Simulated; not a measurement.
# In2ZnTe4, r2SCAN: a self-consistent calculation at fixed positions

Program: an electronic-structure code (development build), plane waves with its own PAW datasets. The cell is strained, with displaced atoms. It was generated, and needn't be a real material.

## Input

Lengths are in Å, energies in eV and positions fractional. Keys for the starting density, mixing and convergence are left out.

```yaml
crystal:
  lattice:
    - [-0.031049, 6.314709, 0.013724]
    - [6.174369, -0.031049, -0.037041]
    - [3.108689, 3.128111, -6.164084]
  atoms:
    - { symbol: In, position: [0.561277, 0.622525, 0.940684] }
    - { symbol: In, position: [0.758365, 0.243834, 0.501931] }
    - { symbol: Zn, position: [0.007295, 0.995122, 0.004801] }
    - { symbol: Te, position: [0.382736, 0.362533, 0.780234] }
    - { symbol: Te, position: [0.669499, 0.156258, 0.198] }
    - { symbol: Te, position: [0.882742, 0.886315, 0.726042] }
    - { symbol: Te, position: [0.150329, 0.641442, 0.25879] }
kpoints:
  mp_grid: { grid: [3, 4, 3], shift: [0.5, 0.5, 0.0] }
magnetization:
  spin_polarized: false
scf:
  occupations: { method: cold, width: 0.1447 }
  lower_state_search: "off"
hamiltonian:
  pseudopotentials: { kind: paw }
  xc: r2scan
basis:
  ecutwfc: 500
```

## Result

- Free energy: -42527.7283 eV per cell, -6075.3898 eV per atom (its zero depends on the PAW datasets)
- Energy extrapolated to zero smearing: -42527.7283 eV per cell
- Valence electrons: 102
- k-points at the start of the run: 18
- Spin: not polarised

Electrons near each atom are the smooth valence density's integral over a sphere (radii in Å: In 1.40, Zn 1.40, Te 1.40). The spheres may overlap, only waves up to 11 Å⁻¹ are summed, and the values aren't ionic charges.

| Atom | Electrons |
|---|---|
| In 1 | 11.94 |
| In 2 | 11.55 |
| Zn 3 | 11.20 |
| Te 4 | 14.17 |
| Te 5 | 14.18 |
| Te 6 | 14.68 |
| Te 7 | 14.15 |

Long-wave Fourier components of the smooth valence density, as the integral over the cell of the density times exp(-iG·r), in electrons:

| h k l | d, Å | Re | Im |
|---|---|---|---|
| 0 0 1 | 6.152 | 14.2 | 4.10 |
| 1 0 0 | 5.628 | 2.50 | 15.0 |
| 1 0 1 | 5.608 | -6.51 | -11.7 |
| 0 1 1 | 5.545 | 1.29 | 10.1 |
| 0 1 0 | 5.492 | 3.67 | -5.09 |
| 1 -1 0 | 4.436 | 9.02 | 4.21 |
| 1 1 1 | 4.393 | 6.30 | -11.1 |
| 1 -1 -1 | 3.618 | 21.5 | -43.7 |
| 1 1 2 | 3.584 | 22.0 | -46.1 |
| 1 -1 1 | 3.579 | 24.0 | 46.1 |
| 1 1 0 | 3.566 | 29.9 | 33.4 |
| 1 0 -1 | 3.446 | -2.02 | -0.36 |
| 0 1 2 | 3.435 | 0.23 | -17.7 |
| 1 0 2 | 3.433 | 10.6 | 3.81 |

This state isn't known to be the ground state.
